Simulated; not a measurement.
# S4Nb2Sn2, r2SCAN0: a self-consistent calculation at fixed positions

Program: an electronic-structure code (development build), plane waves with its own PAW datasets. The cell matches entry 1524323 of the Crystallography Open Database, at 0.998 times its volume per atom.

## Input

Lengths are in Å, energies in eV and positions fractional. Keys for the starting density, mixing and convergence are left out.

```yaml
crystal:
  lattice:
    - [3.322152, 0.0, 0.0]
    - [-1.661076, 2.877069, 0.0]
    - [0.0, 0.0, 17.360341]
  atoms:
    - { symbol: S, position: [0.0, 0.0, 0.16] }
    - { symbol: S, position: [0.0, 0.0, 0.66] }
    - { symbol: S, position: [0.0, 0.0, 0.34] }
    - { symbol: S, position: [0.0, 0.0, 0.84] }
    - { symbol: Nb, position: [0.3333, 0.6667, 0.25] }
    - { symbol: Nb, position: [0.6666, 0.3333, 0.75] }
    - { symbol: Sn, position: [0.0, 0.0, 0.0] }
    - { symbol: Sn, position: [0.0, 0.0, 0.5] }
kpoints:
  mp_grid: { grid: [4, 4, 1], shift: [0, 0, 0] }
magnetization:
  spin_polarized: false
scf:
  occupations: { method: methfessel_paxton, width: 0.0524 }
hamiltonian:
  pseudopotentials: { kind: paw }
  xc: r2scan0
basis:
  ecutwfc: 500
```

## Result

The hybrid ran on the mesh above. Its free energy and density were then corrected to a 6×6×1 mesh, by adding the change that an r2SCAN run showed between the two meshes.

- Free energy: -24832.5336 eV per cell, -3104.0667 eV per atom (its zero depends on the PAW datasets)
- Valence electrons: 78
- k-points at the start of the run: 7
- Spin: not polarised

Electrons near each atom are the smooth valence density's integral over a sphere (radii in Å: S 1.32, Nb 1.40, Sn 1.40). The spheres may overlap, only waves up to 11 Å⁻¹ are summed, and the values aren't ionic charges.

| Atom | Electrons |
|---|---|
| S 1 | 5.54 |
| S 2 | 5.54 |
| S 3 | 5.54 |
| S 4 | 5.54 |
| Nb 5 | 11.46 |
| Nb 6 | 11.46 |
| Sn 7 | 12.05 |
| Sn 8 | 12.05 |

Long-wave Fourier components of the smooth valence density, as its integral over the cell times exp(-iG·r), in electrons:

| h k l | d, Å | Re | Im |
|---|---|---|---|
| 0 0 2 | 8.680 | -7.29 | 0.00 |
| 0 0 4 | 4.340 | 28.8 | 0.00 |
| 0 0 6 | 2.893 | 12.7 | 0.00 |
| 0 1 0 | 2.877 | 18.9 | 0.00 |
| 1 0 0 | 2.877 | 18.9 | 0.00 |
| 1 -1 0 | 2.877 | 18.9 | 0.00 |
| 0 1 1 | 2.838 | 10.9 | 0.00 |
| 0 1 -1 | 2.838 | -10.9 | 0.00 |
| 1 0 1 | 2.838 | -10.9 | 0.00 |
| 1 0 -1 | 2.838 | 10.9 | 0.00 |
| 1 -1 1 | 2.838 | 10.9 | 0.00 |
| 1 -1 -1 | 2.838 | -10.9 | 0.00 |
| 0 1 2 | 2.731 | 17.1 | 0.00 |
| 0 1 -2 | 2.731 | 17.1 | 0.00 |

This state isn't known to be the ground state.
